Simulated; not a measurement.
# LiCaCe, PBE: a self-consistent calculation at fixed positions

Program: an electronic-structure code (development build), plane waves with its own PAW datasets. The cell is a known structure type with other elements put in, at an estimated volume. It was generated, and needn't be a real material.

## Input

Lengths are in Å, energies in eV and positions fractional. Keys for the starting density, mixing and convergence are left out.

```yaml
crystal:
  lattice:
    - [0.0, 5.44960765, 0.0]
    - [5.44960765, 0.0, 0.0]
    - [2.72480383, 2.72480383, -5.7360725]
  atoms:
    - { symbol: Li, position: [0.0, 0.0, 0.0] }
    - { symbol: Ca, position: [0.25, 0.75, 0.5] }
    - { symbol: Ce, position: [0.5, 0.5, 0.0], spin: 1, spin_axis: [1.0, 0.0, 0.0] }
kpoints:
  mp_grid: { grid: [4, 4, 3], shift: [0.0, 0.0, 0.0] }
magnetization:
  noncollinear: true
  spin_orbit: false
  spin_spiral: { q: [0.0, 0.0, 0.0] }
scf:
  occupations: { method: fermi_dirac }
hamiltonian:
  pseudopotentials: { kind: paw }
  xc: pbe
basis:
  ecutwfc: 420
```

## Result

- Free energy: -8594.5587 eV per cell, -2864.8529 eV per atom (its zero depends on the PAW datasets)
- Energy extrapolated to zero smearing: -8594.3638 eV per cell
- Valence electrons: 25
- k-points at the start of the run: 17
- Spin: spinor wavefunctions

Electrons near each atom are the smooth valence density's integral over a sphere (radii in Å: Li 1.40, Ca 1.40, Ce 1.40). The spheres may overlap, only waves up to 11 Å⁻¹ are summed, and the values aren't ionic charges. The spin moments are the program's own, under a smooth weight round each atom that overlaps its neighbours', so an atom can show some of a neighbour's spin and they needn't add up to the total. Each is in the spiral's frame at its atom.

| Atom | Electrons | Spin moment (x, y, z), μB |
|---|---|---|
| Li 1 | 2.34 | 0.02, 0.00, 0.00 |
| Ca 2 | 8.27 | 0.06, 0.00, 0.00 |
| Ce 3 | 9.24 | 1.32, 0.03, 0.00 |

Long-wave Fourier components of the smooth valence density, as its integral over the cell times exp(-iG·r), in electrons:

| h k l | d, Å | Re | Im |
|---|---|---|---|
| 0 0 1 | 5.736 | 3.24 | 0.00 |
| 0 1 1 | 4.923 | -5.59 | -7.49 |
| 1 0 1 | 4.923 | -5.59 | 7.49 |
| 0 1 0 | 4.923 | -5.59 | 7.49 |
| 1 0 0 | 4.923 | -5.59 | -7.49 |
| 1 1 1 | 3.853 | 1.72 | 0.00 |
| 1 -1 0 | 3.853 | 1.72 | 0.00 |
| 1 1 0 | 3.199 | 12.7 | 0.00 |
| 1 1 2 | 3.199 | 12.7 | 0.00 |
| 1 -1 1 | 3.199 | 12.7 | 0.00 |
| 1 -1 -1 | 3.199 | 12.7 | 0.00 |
| 0 1 2 | 3.130 | -3.18 | 5.55 |
| 0 1 -1 | 3.130 | -3.18 | -5.55 |
| 1 0 2 | 3.130 | -3.18 | -5.55 |

A later search on this cell and these settings reached a state 1.7 meV per atom lower, so the state above isn't the ground state. An open f shell has many self-consistent states, and a run often ends in a higher one.
